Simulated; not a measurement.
# GaNi2Hf, PBE +U with spin-orbit coupling: a self-consistent calculation at fixed positions

Program: an electronic-structure code (development build), plane waves with its own PAW datasets. The cell is a crystal's, with a point defect. It was generated, and needn't be a real material.

## Input

Lengths are in Å, energies in eV and positions fractional. Keys for the starting density, mixing and convergence are left out.

```yaml
crystal:
  lattice:
    - [-0.075166, 3.069522, 2.987205]
    - [2.919324, 0.000421, 2.911618]
    - [3.015521, 3.090132, -0.095776]
  atoms:
    - { symbol: Ga, position: [0.061795, 0.993861, 0.006764] }
    - { symbol: Ni, position: [0.248981, 0.307774, 0.278297], spin: 2, spin_axis: [0.69824, 0.71552, -0.02218] }
    - { symbol: Hf, position: [0.68803, 0.740078, 0.797835] }
    - { symbol: Ni, position: [0.535822, 0.473953, 0.476128], spin: 2, spin_axis: [0.69824, 0.71552, -0.02218] }
kpoints:
  mp_grid: { grid: [5, 5, 5], shift: [0.5, 0.0, 0.0] }
magnetization:
  noncollinear: true
  spin_orbit: true
scf:
  occupations: { method: methfessel_paxton, width: 0.098 }
hamiltonian:
  pseudopotentials: { kind: paw_fr }
  xc: pbe
  hubbard:
    projectors: all-electron-ortho-atomic
    sites: [{ species: Ni, l: d, u: 3.5, j: 0.95 }]
basis:
  ecutwfc: 420
```

## Result

- Free energy: -31200.1011 eV per cell, -7800.0253 eV per atom (its zero depends on the PAW datasets)
- Energy extrapolated to zero smearing: -31200.1013 eV per cell
- Valence electrons: 75
- k-points at the start of the run: 125
- Spin: spinor wavefunctions, with every site's spin moment under 0.01 μB

Electrons near each atom are the smooth valence density's integral over a sphere (radii in Å: Ga 1.40, Ni 1.38, Hf 1.40). The spheres may overlap, only waves up to 11 Å⁻¹ are summed, and the values aren't ionic charges.

| Atom | Electrons |
|---|---|
| Ga 1 | 12.65 |
| Ni 2 | 17.89 |
| Hf 3 | 24.38 |
| Ni 4 | 18.00 |

Eigenvalues of the Hubbard occupation matrices (spin and orbital together):

- Ni 2 3d: 0.85 0.85 0.88 0.88 0.90 0.90 0.91 0.91 0.92 0.92
- Ni 4 3d: 0.87 0.87 0.88 0.88 0.89 0.89 0.90 0.90 0.92 0.92

Long-wave Fourier components of the smooth valence density, as the integral over the cell of the density times exp(-iG·r), in electrons:

| h k l | d, Å | Re | Im |
|---|---|---|---|
| 0 0 1 | 3.577 | -1.51 | 1.28 |
| 1 0 0 | 3.546 | -12.4 | 2.59 |
| 1 1 1 | 3.426 | 4.82 | -11.2 |
| 0 1 0 | 3.426 | -10.9 | 3.25 |
| 1 0 1 | 3.079 | -9.08 | -4.14 |
| 0 1 1 | 3.001 | -6.50 | 15.4 |
| 1 1 0 | 2.994 | -6.21 | -6.81 |
| 1 0 -1 | 2.183 | 38.7 | 3.86 |
| 1 1 2 | 2.156 | 38.9 | -9.67 |
| 0 1 -1 | 2.153 | 41.6 | 3.33 |
| 1 -1 0 | 2.142 | 39.5 | 0.97 |
| 2 1 1 | 2.140 | 36.9 | -5.49 |
| 1 2 1 | 2.062 | 36.0 | -5.49 |
| 1 0 2 | 1.865 | -2.97 | -5.34 |

This state isn't known to be the ground state.
